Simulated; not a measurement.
# Tb2Ru2As2O2, r2SCAN +U: a self-consistent calculation at fixed positions

Program: an electronic-structure code (development build), plane waves with its own PAW datasets. The cell is strained, with displaced atoms. It was generated, and needn't be a real material.

## Input

Lengths are in Å, energies in eV and positions fractional. Keys for the starting density, mixing and convergence are left out.

```yaml
crystal:
  lattice:
    - [4.132435, -0.110196, -0.06761]
    - [-0.110196, 4.040939, 0.003566]
    - [-0.135559, 0.00715, 8.018995]
  atoms:
    - { symbol: Tb, position: [0.245735, 0.26096, 0.13604] }
    - { symbol: Tb, position: [0.761549, 0.774423, 0.865283] }
    - { symbol: Ru, position: [0.753394, 0.235984, 0.492678] }
    - { symbol: Ru, position: [0.262528, 0.751264, 0.499104] }
    - { symbol: As, position: [0.275259, 0.240733, 0.668851] }
    - { symbol: As, position: [0.758725, 0.761665, 0.321621] }
    - { symbol: O, position: [0.739506, 0.23473, 0.99844] }
    - { symbol: O, position: [0.238854, 0.738384, 0.002944] }
kpoints:
  mp_grid: { grid: [4, 5, 3], shift: [0.5, 0.5, 0.0] }
magnetization:
  spin_polarized: false
scf:
  occupations: { method: fermi_dirac }
hamiltonian:
  pseudopotentials: { kind: paw }
  xc: r2scan
  hubbard:
    projectors: atomic
    sites:
      - { species: Ru, l: d, u_eff: 1.94 }
      - { species: Tb, l: f, u_eff: 6.97 }
basis:
  ecutwfc: 500
```

## Result

- Free energy: -42556.4637 eV per cell, -5319.5580 eV per atom (its zero depends on the PAW datasets)
- Energy extrapolated to zero smearing: -42556.4270 eV per cell
- Valence electrons: 112
- k-points at the start of the run: 30
- Spin: not polarised

Electrons near each atom are the smooth valence density's integral over a sphere (radii in Å: Tb 1.40, Ru 1.40, As 1.40, O 0.95). The spheres may overlap, only waves up to 11 Å⁻¹ are summed, and the values aren't ionic charges.

| Atom | Electrons |
|---|---|
| Tb 1 | 16.71 |
| Tb 2 | 16.74 |
| Ru 3 | 15.37 |
| Ru 4 | 15.37 |
| As 5 | 14.43 |
| As 6 | 14.44 |
| O 7 | 5.76 |
| O 8 | 5.76 |

Eigenvalues of the Hubbard occupation matrices (for one spin):

- Tb 1 4f: 0.01 0.01 0.02 1.00 1.00 1.00 1.00
- Tb 2 4f: 0.01 0.01 0.02 1.00 1.00 1.00 1.00
- Ru 3 4d: 0.78 0.82 0.84 0.85 0.89
- Ru 4 4d: 0.78 0.82 0.84 0.85 0.89

Long-wave Fourier components of the smooth valence density, as its integral over the cell times exp(-iG·r), in electrons:

| h k l | d, Å | Re | Im |
|---|---|---|---|
| 0 0 1 | 8.016 | -8.16 | -1.30 |
| 1 0 0 | 4.126 | -0.53 | 0.14 |
| 0 1 0 | 4.037 | 4.01 | -0.08 |
| 0 0 2 | 4.008 | 17.3 | 0.37 |
| 1 0 -1 | 3.719 | 1.66 | 2.30 |
| 1 0 1 | 3.620 | 2.66 | -1.11 |
| 0 1 1 | 3.606 | -0.81 | 2.52 |
| 0 1 -1 | 3.605 | -1.03 | -1.40 |
| 1 -1 0 | 2.966 | 14.1 | 1.93 |
| 1 0 -2 | 2.924 | 39.1 | -3.08 |
| 0 1 2 | 2.845 | -36.3 | 1.91 |
| 0 1 -2 | 2.843 | 36.6 | -3.23 |
| 1 0 2 | 2.828 | -38.5 | 1.36 |
| 1 1 0 | 2.811 | -13.8 | 6.24 |

This state isn't known to be the ground state.
